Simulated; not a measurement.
# SrN3, PBE: a self-consistent calculation at fixed positions

Program: an electronic-structure code (development build), plane waves with its own PAW datasets. The cell is a known structure type with other elements put in, at an estimated volume. It was generated, and needn't be a real material.

## Input

Lengths are in Å, energies in eV and positions fractional. Keys for the starting density, mixing and convergence are left out.

```yaml
crystal:
  lattice:
    - [3.832384, 0.0, 0.0]
    - [0.0, 3.832384, 0.0]
    - [0.0, 0.0, 3.832384]
  atoms:
    - { symbol: Sr, position: [0.0, 0.0, 0.0] }
    - { symbol: "N", position: [0.0, 0.5, 0.5] }
    - { symbol: "N", position: [0.5, 0.0, 0.5] }
    - { symbol: "N", position: [0.5, 0.5, 0.0] }
kpoints:
  mp_grid: { grid: [5, 5, 5], shift: [0.0, 0.0, 0.0] }
magnetization:
  spin_polarized: false
scf:
  occupations: { method: fermi_dirac, width: 0.0145 }
  lower_state_search: "off"
hamiltonian:
  pseudopotentials: { kind: paw }
  xc: pbe
basis:
  ecutwfc: 420
```

## Result

- Free energy: -4687.3860 eV per cell, -1171.8465 eV per atom (its zero depends on the PAW datasets)
- Energy extrapolated to zero smearing: -4687.3829 eV per cell
- Valence electrons: 25
- k-points at the start of the run: 10
- Spin: not polarised

Electrons near each atom are the smooth valence density's integral over a sphere (radii in Å: Sr 1.40, N 1.02). The spheres may overlap, only waves up to 11 Å⁻¹ are summed, and the values aren't ionic charges.

| Atom | Electrons |
|---|---|
| Sr 1 | 8.15 |
| N 2 | 4.22 |
| N 3 | 4.22 |
| N 4 | 4.22 |

Long-wave Fourier components of the smooth valence density, as its integral over the cell times exp(-iG·r), in electrons:

| h k l | d, Å | Re | Im |
|---|---|---|---|
| 0 0 1 | 3.832 | 2.17 | 0.00 |
| 0 1 0 | 3.832 | 2.17 | 0.00 |
| 1 0 0 | 3.832 | 2.17 | 0.00 |
| 0 1 1 | 2.710 | 1.12 | 0.00 |
| 0 1 -1 | 2.710 | 1.12 | 0.00 |
| 1 0 1 | 2.710 | 1.12 | 0.00 |
| 1 0 -1 | 2.710 | 1.12 | 0.00 |
| 1 1 0 | 2.710 | 1.12 | 0.00 |
| 1 -1 0 | 2.710 | 1.12 | 0.00 |
| 1 1 1 | 2.213 | 9.67 | 0.00 |
| 1 1 -1 | 2.213 | 9.67 | 0.00 |
| 1 -1 1 | 2.213 | 9.67 | 0.00 |
| 1 -1 -1 | 2.213 | 9.67 | 0.00 |
| 0 0 2 | 1.916 | 7.30 | 0.00 |

This state isn't known to be the ground state.
